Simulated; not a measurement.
# Lu2V2O8, r2SCAN: a self-consistent calculation at fixed positions

Program: an electronic-structure code (development build), plane waves with its own PAW datasets. The cell matches entry 9013523 of the Crystallography Open Database, at 0.992 times its volume per atom.

## Input

Lengths are in Å, energies in eV and positions fractional. Keys for the starting density, mixing and convergence are left out.

```yaml
crystal:
  lattice:
    - [-3.50711701, 3.50711701, 3.12334846]
    - [3.50711701, -3.50711701, 3.12334846]
    - [3.50711701, 3.50711701, -3.12334846]
  atoms:
    - { symbol: Lu, position: [0.875, 0.125, 0.75] }
    - { symbol: Lu, position: [0.125, 0.875, 0.25] }
    - { symbol: V, position: [0.625, 0.375, 0.25] }
    - { symbol: V, position: [0.375, 0.625, 0.75] }
    - { symbol: O, position: [0.6449, 0.2076, 0.4373] }
    - { symbol: O, position: [0.2076, 0.2703, 0.5627] }
    - { symbol: O, position: [0.2703, 0.2076, 0.0627] }
    - { symbol: O, position: [0.2076, 0.6449, 0.9373] }
    - { symbol: O, position: [0.3551, 0.7924, 0.5627] }
    - { symbol: O, position: [0.7924, 0.3551, 0.0627] }
    - { symbol: O, position: [0.7297, 0.7924, 0.9373] }
    - { symbol: O, position: [0.7924, 0.7297, 0.4373] }
kpoints:
  mp_grid: { grid: [4, 4, 4], shift: [0.5, 0.5, 0.5] }
magnetization:
  spin_polarized: false
scf:
  occupations: { method: fermi_dirac }
  lower_state_search: "off"
hamiltonian:
  pseudopotentials: { kind: paw }
  xc: r2scan
basis:
  ecutwfc: 500
```

## Result

- Free energy: -39888.2219 eV per cell, -3324.0185 eV per atom (its zero depends on the PAW datasets)
- Energy extrapolated to zero smearing: -39888.2219 eV per cell
- Valence electrons: 124
- k-points at the start of the run: 11
- Spin: not polarised

Electrons near each atom are the smooth valence density's integral over a sphere (radii in Å: Lu 1.40, V 1.40, O 0.95). The spheres may overlap, only waves up to 11 Å⁻¹ are summed, and the values aren't ionic charges.

| Atom | Electrons |
|---|---|
| Lu 1 | 22.87 |
| Lu 2 | 22.87 |
| V 3 | 15.29 |
| V 4 | 15.29 |
| O 5 | 5.81 |
| O 6 | 5.81 |
| O 7 | 5.81 |
| O 8 | 5.81 |
| O 9 | 5.81 |
| O 10 | 5.81 |
| O 11 | 5.81 |
| O 12 | 5.81 |

Long-wave Fourier components of the smooth valence density, as its integral over the cell times exp(-iG·r), in electrons:

| h k l | d, Å | Re | Im |
|---|---|---|---|
| 0 1 0 | 4.665 | 12.4 | 0.00 |
| 0 1 -1 | 4.665 | -12.4 | 0.00 |
| 1 0 0 | 4.665 | 12.4 | 0.00 |
| 1 0 -1 | 4.665 | 12.4 | 0.00 |
| 1 -1 1 | 3.507 | -60.8 | 0.00 |
| 1 -1 -1 | 3.507 | 60.8 | 0.00 |
| 0 1 1 | 2.803 | 2.78 | 0.00 |
| 0 1 -2 | 2.803 | -2.78 | 0.00 |
| 1 0 1 | 2.803 | -2.78 | 0.00 |
| 1 0 -2 | 2.803 | -2.78 | 0.00 |
| 1 -2 0 | 2.803 | -2.78 | 0.00 |
| 1 -2 1 | 2.803 | -2.78 | 0.00 |
| 2 -1 0 | 2.803 | -2.78 | 0.00 |
| 2 -1 -1 | 2.803 | 2.78 | 0.00 |

This state isn't known to be the ground state.
